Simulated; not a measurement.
# Mn2O4H2, r2SCAN: a self-consistent calculation at fixed positions

Program: an electronic-structure code (development build), plane waves with its own PAW datasets. The cell is a known structure type with other elements put in, at an estimated volume. It was generated, and needn't be a real material.

## Input

Lengths are in Å, energies in eV and positions fractional. Keys for the starting density, mixing and convergence are left out.

```yaml
crystal:
  lattice:
    - [4.66869854, 0.0, 0.0]
    - [0.0, 4.18493438, 0.0]
    - [0.0, 0.0, 2.80572482]
  atoms:
    - { symbol: Mn, position: [0.0, 0.2749, 0.0], spin: 4.5 }
    - { symbol: Mn, position: [0.5, 0.7251, 0.5], spin: -4.5 }
    - { symbol: O, position: [0.344, 0.4987, 0.0] }
    - { symbol: O, position: [0.844, 0.5013, 0.5] }
    - { symbol: O, position: [0.647, 0.9992, 0.0] }
    - { symbol: O, position: [0.147, 0.0008, 0.5] }
    - { symbol: H, position: [0.5166, 0.1998, 0.0] }
    - { symbol: H, position: [0.0166, 0.8002, 0.5] }
kpoints:
  mp_grid: { grid: [4, 4, 6], shift: [0.0, 0.0, 0.5] }
magnetization:
  spin_polarized: true
scf:
  occupations: { method: gaussian, width: 0.1014 }
hamiltonian:
  pseudopotentials: { kind: paw }
  xc: r2scan
basis:
  ecutwfc: 500
```

## Result

- Free energy: -10115.8596 eV per cell, -1264.4825 eV per atom (its zero depends on the PAW datasets)
- Energy extrapolated to zero smearing: -10115.8552 eV per cell
- Valence electrons: 56
- k-points at the start of the run: 30
- Spin: collinear
- Total spin moment of the cell: about 2.0 μB

Electrons near each atom are the smooth valence density's integral over a sphere (radii in Å: Mn 1.40, O 0.95, H 0.66). The spheres may overlap, only waves up to 11 Å⁻¹ are summed, and the values aren't ionic charges. The spin moments are the program's own, from other spheres that don't overlap.

| Atom | Electrons | Spin moment, μB |
|---|---|---|
| Mn 1 | 15.95 | 3.19 |
| Mn 2 | 16.04 | -1.57 |
| O 3 | 5.92 | -0.03 |
| O 4 | 5.92 | 0.01 |
| O 5 | 5.97 | 0.00 |
| O 6 | 5.98 | 0.03 |
| H 7 | 0.95 | 0.00 |
| H 8 | 0.95 | 0.00 |

Long-wave Fourier components of the smooth valence density, as the integral over the cell of the density times exp(-iG·r), in electrons:

| h k l | d, Å | Re | Im |
|---|---|---|---|
| 1 0 0 | 4.669 | -0.04 | 0.00 |
| 0 1 0 | 4.185 | -3.34 | 0.04 |
| 1 1 0 | 3.116 | 0.05 | -19.8 |
| 1 -1 0 | 3.116 | -0.02 | 19.7 |
| 0 0 1 | 2.806 | 0.02 | 0.00 |
| 1 0 1 | 2.405 | 8.09 | -0.20 |
| 1 0 -1 | 2.405 | 8.09 | -0.20 |
| 2 0 0 | 2.334 | 13.3 | -0.45 |
| 0 1 1 | 2.330 | 0.00 | -17.9 |
| 0 1 -1 | 2.330 | 0.00 | -17.9 |
| 0 2 0 | 2.092 | -2.46 | -0.01 |
| 1 1 1 | 2.085 | -2.97 | 10.5 |
| 1 1 -1 | 2.085 | -2.97 | 10.5 |
| 1 -1 1 | 2.085 | -2.97 | 10.6 |

This state isn't known to be the ground state.
